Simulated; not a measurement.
# Ge4Al4Nd2, PBE: a self-consistent calculation at fixed positions

Program: an electronic-structure code (development build), plane waves with its own PAW datasets. The cell is strained, with displaced atoms. It was generated, and needn't be a real material.

## Input

Lengths are in Å, energies in eV and positions fractional. Keys for the starting density, mixing and convergence are left out.

```yaml
crystal:
  lattice:
    - [6.316848, 3.491625, 0.064102]
    - [-2.194231, 3.645111, 0.154594]
    - [1.988898, 3.812244, 6.97168]
  atoms:
    - { symbol: Ge, position: [0.073859, 0.43226, 0.235634] }
    - { symbol: Ge, position: [0.547126, 0.924254, 0.244207] }
    - { symbol: Ge, position: [0.463598, 0.080903, 0.759242] }
    - { symbol: Ge, position: [0.973901, 0.679316, 0.714067] }
    - { symbol: Al, position: [0.311506, 0.734253, 0.640094] }
    - { symbol: Al, position: [0.811549, 0.118471, 0.696714] }
    - { symbol: Al, position: [0.185042, 0.917127, 0.355024] }
    - { symbol: Al, position: [0.639241, 0.332606, 0.304712] }
    - { symbol: Nd, position: [0.015403, 0.019183, 0.986991] }
    - { symbol: Nd, position: [0.507613, 0.456564, 0.998716] }
kpoints:
  mp_grid: { grid: [3, 5, 3], shift: [0.5, 0.0, 0.5] }
magnetization:
  spin_polarized: false
scf:
  occupations: { method: fermi_dirac }
  lower_state_search: "off"
hamiltonian:
  pseudopotentials: { kind: paw }
  xc: pbe
basis:
  ecutwfc: 420
```

## Result

- Free energy: -33989.3811 eV per cell, -3398.9381 eV per atom (its zero depends on the PAW datasets)
- Energy extrapolated to zero smearing: -33988.7997 eV per cell
- Valence electrons: 96
- k-points at the start of the run: 23
- Spin: not polarised

Electrons near each atom are the smooth valence density's integral over a sphere (radii in Å: Ge 1.40, Al 1.40, Nd 1.40). The spheres may overlap, only waves up to 11 Å⁻¹ are summed, and the values aren't ionic charges.

| Atom | Electrons |
|---|---|
| Ge 1 | 13.06 |
| Ge 2 | 13.51 |
| Ge 3 | 13.21 |
| Ge 4 | 13.44 |
| Al 5 | 2.25 |
| Al 6 | 2.31 |
| Al 7 | 2.29 |
| Al 8 | 2.29 |
| Nd 9 | 11.60 |
| Nd 10 | 11.73 |

Long-wave Fourier components of the smooth valence density, as its integral over the cell times exp(-iG·r), in electrons:

| h k l | d, Å | Re | Im |
|---|---|---|---|
| 0 0 1 | 6.848 | 18.9 | 0.73 |
| 1 0 1 | 6.433 | -4.26 | 1.95 |
| 1 0 0 | 6.330 | -1.21 | -3.66 |
| 0 1 1 | 4.139 | -3.95 | -0.44 |
| 0 1 0 | 3.972 | 6.17 | 1.69 |
| 1 0 2 | 3.892 | 2.39 | -4.47 |
| 1 0 -1 | 3.824 | -1.47 | -2.33 |
| 1 -1 0 | 3.719 | -11.2 | -4.74 |
| 2 0 1 | 3.606 | -8.76 | 0.72 |
| 1 1 1 | 3.598 | 0.18 | 4.30 |
| 0 0 2 | 3.424 | -26.9 | -4.63 |
| 1 -1 -1 | 3.345 | -15.2 | -2.85 |
| 1 1 2 | 3.283 | 51.7 | -3.90 |
| 0 1 2 | 3.227 | -0.29 | -0.82 |

This state isn't known to be the ground state.
